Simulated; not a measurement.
# Sm4Cr2Ge4, r2SCAN: a self-consistent calculation at fixed positions

Program: an electronic-structure code (development build), plane waves with its own PAW datasets. The cell is a known structure type with other elements put in, at an estimated volume. It was generated, and needn't be a real material.

## Input

Lengths are in Å, energies in eV and positions fractional. Keys for the starting density, mixing and convergence are left out.

```yaml
crystal:
  lattice:
    - [7.18465, 0.0, 0.0]
    - [0.0, 7.18465, 0.0]
    - [0.0, 0.0, 4.15022]
  atoms:
    - { symbol: Sm, position: [0.17864, 0.67864, 0.5] }
    - { symbol: Sm, position: [0.32136, 0.17864, 0.5] }
    - { symbol: Sm, position: [0.82136, 0.32136, 0.5] }
    - { symbol: Sm, position: [0.67864, 0.82136, 0.5] }
    - { symbol: Cr, position: [0.0, 0.0, 0.0] }
    - { symbol: Cr, position: [0.5, 0.5, 0.0] }
    - { symbol: Ge, position: [0.37987, 0.87987, 0.0] }
    - { symbol: Ge, position: [0.12013, 0.37987, 0.0] }
    - { symbol: Ge, position: [0.62013, 0.12013, 0.0] }
    - { symbol: Ge, position: [0.87987, 0.62013, 0.0] }
kpoints:
  mp_grid: { grid: [3, 3, 4], shift: [0.0, 0.0, 0.0] }
magnetization:
  spin_polarized: false
scf:
  occupations: { method: fermi_dirac }
  lower_state_search: standard
hamiltonian:
  pseudopotentials: { kind: paw }
  xc: r2scan
basis:
  ecutwfc: 500
```

## Result

- Free energy: -56991.4261 eV per cell, -5699.1426 eV per atom (its zero depends on the PAW datasets)
- Energy extrapolated to zero smearing: -56990.9455 eV per cell
- Valence electrons: 148
- k-points at the start of the run: 9
- Spin: not polarised

Electrons near each atom are the smooth valence density's integral over a sphere (radii in Å: Sm 1.40, Cr 1.40, Ge 1.40). The spheres may overlap, only waves up to 11 Å⁻¹ are summed, and the values aren't ionic charges.

| Atom | Electrons |
|---|---|
| Sm 1 | 13.75 |
| Sm 2 | 13.75 |
| Sm 3 | 13.75 |
| Sm 4 | 13.75 |
| Cr 5 | 12.87 |
| Cr 6 | 12.87 |
| Ge 7 | 13.22 |
| Ge 8 | 13.22 |
| Ge 9 | 13.22 |
| Ge 10 | 13.22 |

Long-wave Fourier components of the smooth valence density, as its integral over the cell times exp(-iG·r), in electrons:

| h k l | d, Å | Re | Im |
|---|---|---|---|
| 1 1 0 | 5.080 | -11.1 | 0.00 |
| 1 -1 0 | 5.080 | -11.1 | 0.00 |
| 0 0 1 | 4.150 | 22.9 | 0.00 |
| 0 2 0 | 3.592 | -1.82 | 0.00 |
| 2 0 0 | 3.592 | -1.82 | 0.00 |
| 1 1 1 | 3.214 | 5.05 | 0.00 |
| 1 1 -1 | 3.214 | 5.05 | 0.00 |
| 1 -1 1 | 3.214 | 5.05 | 0.00 |
| 1 -1 -1 | 3.214 | 5.05 | 0.00 |
| 1 2 0 | 3.213 | 1.81 | 0.00 |
| 1 -2 0 | 3.213 | -1.81 | 0.00 |
| 2 1 0 | 3.213 | -1.81 | 0.00 |
| 2 -1 0 | 3.213 | 1.81 | 0.00 |
| 0 2 1 | 2.716 | 38.9 | 0.00 |

This state isn't known to be the ground state.
